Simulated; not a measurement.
# TbSi2Cu2, PBE: a self-consistent calculation at fixed positions

Program: an electronic-structure code (development build), plane waves with its own PAW datasets. The cell is a known structure type with other elements put in, then strained and with its atoms displaced. It was generated, and needn't be a real material.

## Input

Lengths are in Å, energies in eV and positions fractional. Keys for the starting density, mixing and convergence are left out.

```yaml
crystal:
  lattice:
    - [0.053779, 3.871665, -0.039058]
    - [3.920089, 0.053779, 0.018481]
    - [1.962944, 2.013425, -5.034371]
  atoms:
    - { symbol: Tb, position: [0.001993, 0.008423, 0.00217], spin: 1.64 }
    - { symbol: Si, position: [0.381092, 0.405323, 0.207594] }
    - { symbol: Si, position: [0.615614, 0.591903, 0.78803] }
    - { symbol: Cu, position: [0.752419, 0.234983, 0.504492], spin: 0.0 }
    - { symbol: Cu, position: [0.268338, 0.768142, 0.497219], spin: 0.0 }
kpoints:
  mp_grid: { grid: [5, 5, 4], shift: [0.5, 0.0, 0.5] }
magnetization:
  spin_polarized: true
scf:
  occupations: { method: fermi_dirac, width: 0.018 }
  lower_state_search: "off"
hamiltonian:
  pseudopotentials: { kind: paw }
  xc: pbe
basis:
  ecutwfc: 420
```

## Result

- Free energy: -24468.1193 eV per cell, -4893.6239 eV per atom (its zero depends on the PAW datasets)
- Valence electrons: 65
- Spin: collinear
- Total spin moment of the cell: about 5.9 μB

Electrons near each atom are the smooth valence density's integral over a sphere (radii in Å: Tb 1.40, Si 1.40, Cu 1.40). The spheres may overlap, only waves up to 11 Å⁻¹ are summed, and the values aren't ionic charges. The spin moments are the program's own, from other spheres that don't overlap.

| Atom | Electrons | Spin moment, μB |
|---|---|---|
| Tb 1 | 16.89 | 5.88 |
| Si 2 | 3.84 | -0.01 |
| Si 3 | 3.85 | -0.01 |
| Cu 4 | 18.80 | -0.01 |
| Cu 5 | 18.79 | -0.01 |

Long-wave Fourier components of the smooth valence density, as its integral over the cell times exp(-iG·r), in electrons:

| h k l | d, Å | Re | Im |
|---|---|---|---|
| 0 0 1 | 5.023 | -17.4 | -0.01 |
| 0 1 0 | 3.663 | 13.6 | -0.77 |
| 0 1 1 | 3.639 | 8.02 | -0.90 |
| 1 0 1 | 3.636 | 11.1 | -0.48 |
| 1 0 0 | 3.587 | 9.00 | -0.09 |
| 1 1 1 | 2.793 | -15.3 | 1.46 |
| 1 -1 0 | 2.716 | -15.6 | 1.97 |
| 0 1 -1 | 2.558 | 6.96 | -0.38 |
| 1 0 2 | 2.558 | 10.2 | -0.37 |
| 0 1 2 | 2.534 | 12.0 | -0.81 |
| 0 0 2 | 2.512 | 35.4 | -0.58 |
| 1 0 -1 | 2.507 | 12.2 | -0.10 |
| 1 1 2 | 2.449 | 35.7 | -3.10 |
| 1 1 0 | 2.433 | 35.4 | -2.55 |

This state isn't known to be the ground state. An open f shell has many self-consistent states, and a run often ends in a higher one.
